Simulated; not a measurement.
# Ge4I2Be4, PBE: a self-consistent calculation at fixed positions

Program: an electronic-structure code (development build), plane waves with its own PAW datasets. The cell is a known structure type with other elements put in, then strained and with its atoms displaced. It was generated, and needn't be a real material.

## Input

Lengths are in Å, energies in eV and positions fractional. Keys for the starting density, mixing and convergence are left out.

```yaml
crystal:
  lattice:
    - [4.281741, -0.037029, -0.015498]
    - [-0.037029, 4.246888, -0.045613]
    - [-0.038245, -0.112558, 10.461711]
  atoms:
    - { symbol: Ge, position: [0.316555, 0.235128, 0.371205] }
    - { symbol: Ge, position: [0.767896, 0.787188, 0.613941] }
    - { symbol: I, position: [0.225549, 0.194137, 0.74022] }
    - { symbol: I, position: [0.736395, 0.735067, 0.241439] }
    - { symbol: Be, position: [0.269624, 0.17635, 0.097759] }
    - { symbol: Be, position: [0.769706, 0.750679, 0.903741] }
    - { symbol: Ge, position: [0.716219, 0.168372, 0.984949] }
    - { symbol: Ge, position: [0.250091, 0.768476, 0.981353] }
    - { symbol: Be, position: [0.78587, 0.257085, 0.507946] }
    - { symbol: Be, position: [0.253094, 0.776009, 0.49608] }
kpoints:
  mp_grid: { grid: [4, 4, 2], shift: [0.0, 0.0, 0.0] }
magnetization:
  spin_polarized: false
scf:
  occupations: { method: fermi_dirac }
  lower_state_search: "off"
hamiltonian:
  pseudopotentials: { kind: paw }
  xc: pbe
basis:
  ecutwfc: 420
```

## Result

- Free energy: -32569.4190 eV per cell, -3256.9419 eV per atom (its zero depends on the PAW datasets)
- Energy extrapolated to zero smearing: -32569.3339 eV per cell
- Valence electrons: 98
- k-points at the start of the run: 20
- Spin: not polarised

Electrons near each atom are the smooth valence density's integral over a sphere (radii in Å: Ge 1.40, I 1.40, Be 1.31). The spheres may overlap, only waves up to 11 Å⁻¹ are summed, and the values aren't ionic charges.

| Atom | Electrons |
|---|---|
| Ge 1 | 12.77 |
| Ge 2 | 12.88 |
| I 3 | 15.03 |
| I 4 | 15.01 |
| Be 5 | 1.82 |
| Be 6 | 2.15 |
| Ge 7 | 13.09 |
| Ge 8 | 13.07 |
| Be 9 | 1.63 |
| Be 10 | 1.61 |

Long-wave Fourier components of the smooth valence density, as its integral over the cell times exp(-iG·r), in electrons:

| h k l | d, Å | Re | Im |
|---|---|---|---|
| 0 0 1 | 10.460 | 6.56 | 1.95 |
| 0 0 2 | 5.230 | 0.52 | 1.91 |
| 1 0 0 | 4.281 | -4.65 | 0.81 |
| 0 1 0 | 4.246 | 14.4 | 2.01 |
| 1 0 -1 | 3.973 | -9.54 | -6.99 |
| 0 1 -1 | 3.964 | -3.48 | -4.41 |
| 1 0 1 | 3.952 | 8.45 | 6.78 |
| 0 1 1 | 3.905 | 11.3 | 8.94 |
| 0 0 3 | 3.487 | 31.8 | 8.61 |
| 0 1 -2 | 3.332 | -13.9 | 3.16 |
| 1 0 -2 | 3.325 | -20.9 | 7.23 |
| 1 0 2 | 3.301 | 16.1 | -3.91 |
| 0 1 2 | 3.262 | 21.6 | 1.64 |
| 1 -1 0 | 3.041 | 19.3 | -4.29 |

This state isn't known to be the ground state.
